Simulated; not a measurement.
# Ca2Bi4, PBE: a self-consistent calculation at fixed positions

Program: an electronic-structure code (development build), plane waves with its own PAW datasets. The cell is a slab in vacuum. It was generated, and needn't be a real material.

## Input

Lengths are in Å, energies in eV and positions fractional. Keys for the starting density, mixing and convergence are left out.

```yaml
crystal:
  lattice:
    - [4.821061, 0.0, 0.0]
    - [-0.221086, -4.728596, 0.0]
    - [0.0, 0.0, 23.22428768]
  atoms:
    - { symbol: Ca, position: [0.202818, 0.76881, 0.36599616] }
    - { symbol: Ca, position: [0.13223, 0.227448, 0.50776131] }
    - { symbol: Bi, position: [0.631278, 0.751905, 0.49411524] }
    - { symbol: Bi, position: [0.694574, 0.259114, 0.39903409] }
    - { symbol: Bi, position: [0.06497, 0.723644, 0.63400385] }
    - { symbol: Bi, position: [0.558237, 0.216134, 0.61820491] }
kpoints:
  mp_grid: { grid: [4, 4, 1], shift: [0.5, 0.5, 0.0] }
magnetization:
  spin_polarized: false
scf:
  occupations: { method: fermi_dirac }
  lower_state_search: "off"
hamiltonian:
  pseudopotentials: { kind: paw }
  xc: pbe
efield:
  axis: 3
  dipole_correction: true
  amplitude: 0.204
basis:
  ecutwfc: 420
```

## Result

- Free energy: -53221.4685 eV per cell, -8870.2448 eV per atom (its zero depends on the PAW datasets)
- Energy extrapolated to zero smearing: -53221.4029 eV per cell
- Valence electrons: 80
- k-points at the start of the run: 8
- Spin: not polarised

Electrons near each atom are the smooth valence density's integral over a sphere (radii in Å: Ca 1.40, Bi 1.40). The spheres may overlap, only waves up to 11 Å⁻¹ are summed, and the values aren't ionic charges.

| Atom | Electrons |
|---|---|
| Ca 1 | 8.31 |
| Ca 2 | 8.41 |
| Bi 3 | 12.82 |
| Bi 4 | 12.90 |
| Bi 5 | 12.71 |
| Bi 6 | 12.74 |

Long-wave Fourier components of the smooth valence density, as its integral over the cell times exp(-iG·r), in electrons:

| h k l | d, Å | Re | Im |
|---|---|---|---|
| 0 0 1 | 23.224 | -63.9 | 4.85 |
| 0 0 2 | 11.612 | 26.5 | -5.18 |
| 0 0 3 | 7.741 | 8.56 | 0.28 |
| 0 0 4 | 5.806 | -22.1 | 6.13 |
| 1 0 0 | 4.816 | -4.59 | 6.06 |
| 0 1 0 | 4.729 | 1.95 | -0.10 |
| 1 0 1 | 4.715 | 7.48 | -4.75 |
| 1 0 -1 | 4.715 | 2.80 | -8.45 |
| 0 0 5 | 4.645 | 11.5 | -9.10 |
| 0 1 1 | 4.633 | -3.17 | 1.06 |
| 0 1 -1 | 4.633 | -0.35 | 1.04 |
| 1 0 2 | 4.448 | -10.4 | 4.82 |
| 1 0 -2 | 4.448 | -1.20 | 9.48 |
| 0 1 2 | 4.379 | 3.25 | -2.64 |

This state isn't known to be the ground state.
